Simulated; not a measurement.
# Cs5K4F, PBE: a self-consistent calculation at fixed positions

Program: an electronic-structure code (development build), plane waves with its own PAW datasets. The system is an isolated atom, molecule or cluster in a periodic box.

## Input

Lengths are in Å, energies in eV and positions fractional. Keys for the starting density, mixing and convergence are left out.

```yaml
crystal:
  lattice:
    - [17.254553, 0.0, 0.0]
    - [0.0, 19.476213, 0.0]
    - [0.0, 0.0, 17.752107]
  atoms:
    - { symbol: Cs, position: [0.52887799, 0.4990923, 0.520969567] }
    - { symbol: K, position: [0.337822381, 0.393501772, 0.559093398] }
    - { symbol: K, position: [0.704279596, 0.37936703, 0.450029939] }
    - { symbol: K, position: [0.486157719, 0.644521585, 0.36405446] }
    - { symbol: K, position: [0.588729187, 0.600426515, 0.712568012] }
    - { symbol: Cs, position: [0.507954872, 0.261987457, 0.487275693] }
    - { symbol: Cs, position: [0.295720404, 0.531670565, 0.398486392] }
    - { symbol: Cs, position: [0.553141102, 0.738012543, 0.549417671] }
    - { symbol: Cs, position: [0.659616116, 0.521393756, 0.287431988] }
    - { symbol: F, position: [0.4743356, 0.515779594, 0.345062459] }
kpoints:
  mp_grid: { grid: [1, 1, 1], shift: [0.0, 0.0, 0.0] }
magnetization:
  spin_polarized: false
scf:
  occupations: { method: fermi_dirac, width: 0.0284 }
  lower_state_search: "off"
hamiltonian:
  pseudopotentials: { kind: paw }
  xc: pbe
basis:
  ecutwfc: 420
```

## Result

- Free energy: -35311.1959 eV per cell, -3531.1196 eV per atom (its zero depends on the PAW datasets)
- Energy extrapolated to zero smearing: -35311.1942 eV per cell
- Valence electrons: 88
- k-points at the start of the run: 1
- Spin: not polarised

Electrons near each atom are the smooth valence density's integral over a sphere (radii in Å: Cs 1.40, K 1.40, F 0.96). The spheres may overlap, only waves up to 11 Å⁻¹ are summed, and the values aren't ionic charges.

| Atom | Electrons |
|---|---|
| Cs 1 | 6.68 |
| K 2 | 7.82 |
| K 3 | 7.82 |
| K 4 | 7.84 |
| K 5 | 7.81 |
| Cs 6 | 6.66 |
| Cs 7 | 6.66 |
| Cs 8 | 6.66 |
| Cs 9 | 6.66 |
| F 10 | 6.63 |

Long-wave Fourier components of the smooth valence density, as its integral over the cell times exp(-iG·r), in electrons:

| h k l | d, Å | Re | Im |
|---|---|---|---|
| 0 1 0 | 19.476 | -60.1 | 4.17 |
| 0 0 1 | 17.752 | -62.6 | -13.8 |
| 1 0 0 | 17.255 | -62.5 | 7.49 |
| 0 1 1 | 13.120 | 39.2 | 17.4 |
| 0 1 -1 | 13.120 | 39.8 | -10.6 |
| 1 1 0 | 12.915 | 37.3 | -11.1 |
| 1 -1 0 | 12.915 | 42.2 | 4.69 |
| 1 0 1 | 12.373 | 44.7 | 6.47 |
| 1 0 -1 | 12.373 | 43.9 | -7.90 |
| 1 1 1 | 10.444 | -26.0 | -16.0 |
| 1 1 -1 | 10.444 | -24.5 | 13.7 |
| 1 -1 1 | 10.444 | -26.4 | -4.14 |
| 1 -1 -1 | 10.444 | -24.6 | -3.47 |
| 0 2 0 | 9.738 | 16.7 | -5.92 |

This state isn't known to be the ground state.
